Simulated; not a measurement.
# In2Be2Na3Zn4As3, PBEsol: a self-consistent calculation at fixed positions

Program: an electronic-structure code (development build), plane waves with its own PAW datasets. The cell is a stack of two films. It was generated, and needn't be a real material.

## Input

Lengths are in Å, energies in eV and positions fractional. Keys for the starting density, mixing and convergence are left out.

```yaml
crystal:
  lattice:
    - [9.670153, -0.029335, -0.210574]
    - [-0.355439, -4.10936, -0.017323]
    - [-0.167378, 0.050182, 7.941013]
  atoms:
    - { symbol: In, position: [0.951954, 0.65913, 0.324569] }
    - { symbol: In, position: [0.441835, 0.648851, 0.061746] }
    - { symbol: Be, position: [0.444087, 0.619945, 0.328636] }
    - { symbol: Be, position: [0.951258, 0.614686, 0.072265] }
    - { symbol: Na, position: [0.714925, 0.164346, 0.195911] }
    - { symbol: Na, position: [0.207793, 0.139395, 0.209819] }
    - { symbol: Na, position: [0.330658, 0.313893, 0.523398] }
    - { symbol: Zn, position: [0.088747, 0.221931, 0.796817] }
    - { symbol: Zn, position: [0.53459, 0.915363, 0.692628] }
    - { symbol: Zn, position: [0.709266, 0.511846, 0.889723] }
    - { symbol: Zn, position: [0.931497, 0.607486, 0.596121] }
    - { symbol: As, position: [0.485764, 0.387443, 0.854298] }
    - { symbol: As, position: [0.134126, 0.734126, 0.646219] }
    - { symbol: As, position: [0.825109, 0.070262, 0.752025] }
kpoints:
  mp_grid: { grid: [2, 5, 3], shift: [0.0, 0.5, 0.5] }
magnetization:
  spin_polarized: false
scf:
  occupations: { method: fermi_dirac, width: 0.0154 }
  lower_state_search: "off"
hamiltonian:
  pseudopotentials: { kind: paw }
  xc: pbesol
basis:
  ecutwfc: 420
```

## Result

- Free energy: -43210.7381 eV per cell, -3086.4813 eV per atom (its zero depends on the PAW datasets)
- Energy extrapolated to zero smearing: -43210.7350 eV per cell
- Valence electrons: 150
- k-points at the start of the run: 16
- Spin: not polarised

Electrons near each atom are the smooth valence density's integral over a sphere (radii in Å: In 1.40, Be 1.31, Na 1.40, Zn 1.40, As 1.40). The spheres may overlap, only waves up to 11 Å⁻¹ are summed, and the values aren't ionic charges.

| Atom | Electrons |
|---|---|
| In 1 | 11.84 |
| In 2 | 12.08 |
| Be 3 | 1.65 |
| Be 4 | 1.73 |
| Na 5 | 8.25 |
| Na 6 | 8.25 |
| Na 7 | 8.43 |
| Zn 8 | 11.26 |
| Zn 9 | 11.15 |
| Zn 10 | 11.49 |
| Zn 11 | 12.07 |
| As 12 | 14.85 |
| As 13 | 14.46 |
| As 14 | 14.03 |

Long-wave Fourier components of the smooth valence density, as its integral over the cell times exp(-iG·r), in electrons:

| h k l | d, Å | Re | Im |
|---|---|---|---|
| 1 0 0 | 9.630 | 4.34 | 4.87 |
| 0 0 1 | 7.935 | 1.70 | 39.1 |
| 1 0 -1 | 6.260 | -19.2 | 11.2 |
| 1 0 1 | 5.997 | -32.6 | 9.90 |
| 2 0 0 | 4.815 | 15.3 | 2.75 |
| 2 0 -1 | 4.199 | -12.1 | -19.8 |
| 0 1 0 | 4.110 | -13.4 | -0.68 |
| 2 0 1 | 4.039 | 7.26 | 6.12 |
| 0 0 2 | 3.967 | -31.8 | -9.66 |
| 1 -1 0 | 3.900 | 5.52 | -7.44 |
| 1 0 -2 | 3.726 | -1.85 | -5.09 |
| 1 1 0 | 3.671 | 2.41 | 10.7 |
| 0 1 -1 | 3.668 | -7.99 | -13.8 |
| 0 1 1 | 3.631 | -3.52 | -13.2 |

This state isn't known to be the ground state.
